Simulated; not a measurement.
# ScTe, PBE with spin-orbit coupling: a self-consistent calculation at fixed positions

Program: an electronic-structure code (development build), plane waves with its own PAW datasets. The cell is a known structure type with other elements put in, at an estimated volume. It was generated, and needn't be a real material.

## Input

Lengths are in Å, energies in eV and positions fractional. Keys for the starting density, mixing and convergence are left out.

```yaml
crystal:
  lattice:
    - [0.0, 2.841907, 2.841907]
    - [2.841907, 0.0, 2.841907]
    - [2.841907, 2.841907, 0.0]
  atoms:
    - { symbol: Sc, position: [0.5, 0.5, 0.5] }
    - { symbol: Te, position: [0.0, 0.0, 0.0] }
kpoints:
  mp_grid: { grid: [6, 6, 6], shift: [0.0, 0.0, 0.0] }
magnetization:
  noncollinear: true
  spin_orbit: true
scf:
  occupations: { method: fermi_dirac, width: 0.0467 }
hamiltonian:
  pseudopotentials: { kind: paw_fr }
  xc: pbe
basis:
  ecutwfc: 420
```

## Result

- Free energy: -9120.5981 eV per cell, -4560.2991 eV per atom (its zero depends on the PAW datasets)
- Energy extrapolated to zero smearing: -9120.5923 eV per cell
- Valence electrons: 27
- k-points at the start of the run: 16
- Spin: spinor wavefunctions, with every site's spin moment under 0.01 μB

Electrons near each atom are the smooth valence density's integral over a sphere (radii in Å: Sc 1.40, Te 1.40). The spheres may overlap, only waves up to 11 Å⁻¹ are summed, and the values aren't ionic charges.

| Atom | Electrons |
|---|---|
| Sc 1 | 9.68 |
| Te 2 | 14.40 |

Long-wave Fourier components of the smooth valence density, as the integral over the cell of the density times exp(-iG·r), in electrons:

| h k l | d, Å | Re | Im |
|---|---|---|---|
| 0 0 1 | 3.282 | 3.35 | 0.00 |
| 0 1 0 | 3.282 | 3.35 | 0.00 |
| 1 0 0 | 3.282 | 3.35 | 0.00 |
| 1 1 1 | 3.282 | 3.35 | 0.00 |
| 0 1 1 | 2.842 | 15.0 | 0.00 |
| 1 0 1 | 2.842 | 15.0 | 0.00 |
| 1 1 0 | 2.842 | 15.0 | 0.00 |
| 0 1 -1 | 2.010 | 10.1 | 0.00 |
| 1 0 -1 | 2.010 | 10.1 | 0.00 |
| 1 1 2 | 2.010 | 10.1 | 0.00 |
| 1 2 1 | 2.010 | 10.1 | 0.00 |
| 1 -1 0 | 2.010 | 10.1 | 0.00 |
| 2 1 1 | 2.010 | 10.1 | 0.00 |
| 0 1 2 | 1.714 | 1.52 | 0.00 |

This state isn't known to be the ground state.
